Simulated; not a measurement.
# Te2Nb2Na2, a composed functional +U: a self-consistent calculation at fixed positions

Program: an electronic-structure code (development build), plane waves with its own PAW datasets. The cell is a known structure type with other elements put in, at an estimated volume. It was generated, and needn't be a real material.

## Input

Lengths are in Å, energies in eV and positions fractional. Keys for the starting density, mixing and convergence are left out.

```yaml
crystal:
  lattice:
    - [4.49605649, 0.0, 0.0]
    - [-2.24802825, 3.89370093, 0.0]
    - [0.0, 0.0, 8.35122608]
  atoms:
    - { symbol: Te, position: [0.3333, 0.6667, 0.75] }
    - { symbol: Te, position: [0.6666, 0.3333, 0.25] }
    - { symbol: Nb, position: [0.3333, 0.6667, 0.25] }
    - { symbol: Nb, position: [0.6666, 0.3333, 0.75] }
    - { symbol: Na, position: [0.0, 0.0, 0.0] }
    - { symbol: Na, position: [0.0, 0.0, 0.5] }
kpoints:
  mp_grid: { grid: [5, 5, 2], shift: [0.0, 0.0, 0.5] }
magnetization:
  spin_polarized: false
scf:
  occupations: { method: fermi_dirac }
  lower_state_search: "off"
hamiltonian:
  pseudopotentials: { kind: paw }
  xc: { exchange: r2scan, correlation: pbe }
  hubbard:
    projectors: all-electron-ortho-atomic
    sites: [{ species: Nb, l: d, u: 4.25, j: 0.41 }]
basis:
  ecutwfc: 500
```

## Result

- Free energy: -26080.8500 eV per cell, -4346.8083 eV per atom (its zero depends on the PAW datasets)
- Energy extrapolated to zero smearing: -26080.7754 eV per cell
- Valence electrons: 76
- k-points at the start of the run: 9
- Spin: not polarised

Electrons near each atom are the smooth valence density's integral over a sphere (radii in Å: Te 1.40, Nb 1.40, Na 1.40). The spheres may overlap, only waves up to 11 Å⁻¹ are summed, and the values aren't ionic charges.

| Atom | Electrons |
|---|---|
| Te 1 | 14.43 |
| Te 2 | 14.43 |
| Nb 3 | 11.54 |
| Nb 4 | 11.54 |
| Na 5 | 8.32 |
| Na 6 | 8.32 |

Eigenvalues of the Hubbard occupation matrices (for one spin):

- Nb 3 4d: 0.08 0.34 0.34 0.82 0.82
- Nb 4 4d: 0.08 0.34 0.34 0.82 0.82

Long-wave Fourier components of the smooth valence density, as its integral over the cell times exp(-iG·r), in electrons:

| h k l | d, Å | Re | Im |
|---|---|---|---|
| 0 0 2 | 4.176 | -27.0 | 0.00 |
| 0 1 0 | 3.894 | -5.49 | 0.00 |
| 1 0 0 | 3.894 | -5.50 | -0.01 |
| 1 -1 0 | 3.894 | -5.50 | -0.01 |
| 0 1 1 | 3.529 | -4.63 | 0.00 |
| 0 1 -1 | 3.529 | 4.63 | 0.00 |
| 1 0 1 | 3.529 | 4.63 | 0.00 |
| 1 0 -1 | 3.529 | -4.63 | 0.00 |
| 1 -1 1 | 3.529 | -4.63 | 0.00 |
| 1 -1 -1 | 3.529 | 4.63 | 0.00 |
| 0 1 2 | 2.848 | 28.6 | 0.00 |
| 0 1 -2 | 2.848 | 28.6 | 0.00 |
| 1 0 2 | 2.848 | 28.6 | 0.00 |
| 1 0 -2 | 2.848 | 28.6 | 0.00 |

A later search on this cell and these settings reached a lower state, so the state above isn't the ground state.
